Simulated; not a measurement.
# Pd6Si6K2, PBE: a self-consistent calculation at fixed positions

Program: an electronic-structure code (development build), plane waves with its own PAW datasets. The cell is a known structure type with other elements put in, then strained and with its atoms displaced. It was generated, and needn't be a real material.

## Input

Lengths are in Å, energies in eV and positions fractional. Keys for the starting density, mixing and convergence are left out.

```yaml
crystal:
  lattice:
    - [4.229424, -0.002745, 0.001171]
    - [-0.00451, 6.926124, -0.001178]
    - [0.002329, -0.001426, 8.392227]
  atoms:
    - { symbol: Pd, position: [0.250783, 0.263368, 0.080151] }
    - { symbol: Pd, position: [0.726617, 0.739687, 0.922979] }
    - { symbol: Pd, position: [0.249132, 0.528271, 0.58817] }
    - { symbol: Pd, position: [0.276811, 0.978958, 0.592502] }
    - { symbol: Pd, position: [0.766165, 0.452095, 0.418082] }
    - { symbol: Pd, position: [0.762425, 0.04164, 0.427729] }
    - { symbol: Si, position: [0.241707, 0.238685, 0.382754] }
    - { symbol: Si, position: [0.767679, 0.745286, 0.616434] }
    - { symbol: Si, position: [0.265118, 0.55168, 0.883469] }
    - { symbol: Si, position: [0.254781, 0.952928, 0.875834] }
    - { symbol: Si, position: [0.761207, 0.437217, 0.110135] }
    - { symbol: Si, position: [0.757365, 0.036288, 0.118597] }
    - { symbol: K, position: [0.256484, 0.754044, 0.257792] }
    - { symbol: K, position: [0.745372, 0.251544, 0.741821] }
kpoints:
  mp_grid: { grid: [4, 3, 2], shift: [0.0, 0.0, 0.0] }
magnetization:
  spin_polarized: false
scf:
  occupations: { method: fermi_dirac }
  lower_state_search: "off"
hamiltonian:
  pseudopotentials: { kind: paw }
  xc: pbe
basis:
  ecutwfc: 420
```

## Result

- Free energy: -48730.8247 eV per cell, -3480.7732 eV per atom (its zero depends on the PAW datasets)
- Energy extrapolated to zero smearing: -48730.7279 eV per cell
- Valence electrons: 150
- k-points at the start of the run: 14
- Spin: not polarised

Electrons near each atom are the smooth valence density's integral over a sphere (radii in Å: Pd 1.40, Si 1.40, K 1.40). The spheres may overlap, only waves up to 11 Å⁻¹ are summed, and the values aren't ionic charges.

| Atom | Electrons |
|---|---|
| Pd 1 | 17.52 |
| Pd 2 | 17.53 |
| Pd 3 | 17.46 |
| Pd 4 | 17.53 |
| Pd 5 | 17.45 |
| Pd 6 | 17.52 |
| Si 7 | 3.40 |
| Si 8 | 3.26 |
| Si 9 | 3.35 |
| Si 10 | 3.26 |
| Si 11 | 3.32 |
| Si 12 | 3.15 |
| K 13 | 7.96 |
| K 14 | 8.01 |

Long-wave Fourier components of the smooth valence density, as its integral over the cell times exp(-iG·r), in electrons:

| h k l | d, Å | Re | Im |
|---|---|---|---|
| 0 0 1 | 8.392 | -24.6 | 2.33 |
| 0 1 0 | 6.926 | -1.72 | -4.05 |
| 0 1 -1 | 5.343 | 9.92 | 2.93 |
| 0 1 1 | 5.341 | -15.1 | 4.48 |
| 1 0 0 | 4.229 | -2.04 | -0.08 |
| 0 0 2 | 4.196 | 32.2 | -2.70 |
| 1 0 1 | 3.778 | 2.28 | -4.51 |
| 1 0 -1 | 3.776 | -6.98 | 2.27 |
| 1 -1 0 | 3.612 | 1.98 | 3.16 |
| 1 1 0 | 3.607 | -6.71 | -2.70 |
| 0 1 -2 | 3.589 | 11.5 | -1.20 |
| 0 1 2 | 3.588 | -12.9 | -2.79 |
| 0 2 0 | 3.463 | 11.4 | 0.66 |
| 1 -1 1 | 3.318 | 31.1 | 0.55 |

This state isn't known to be the ground state.
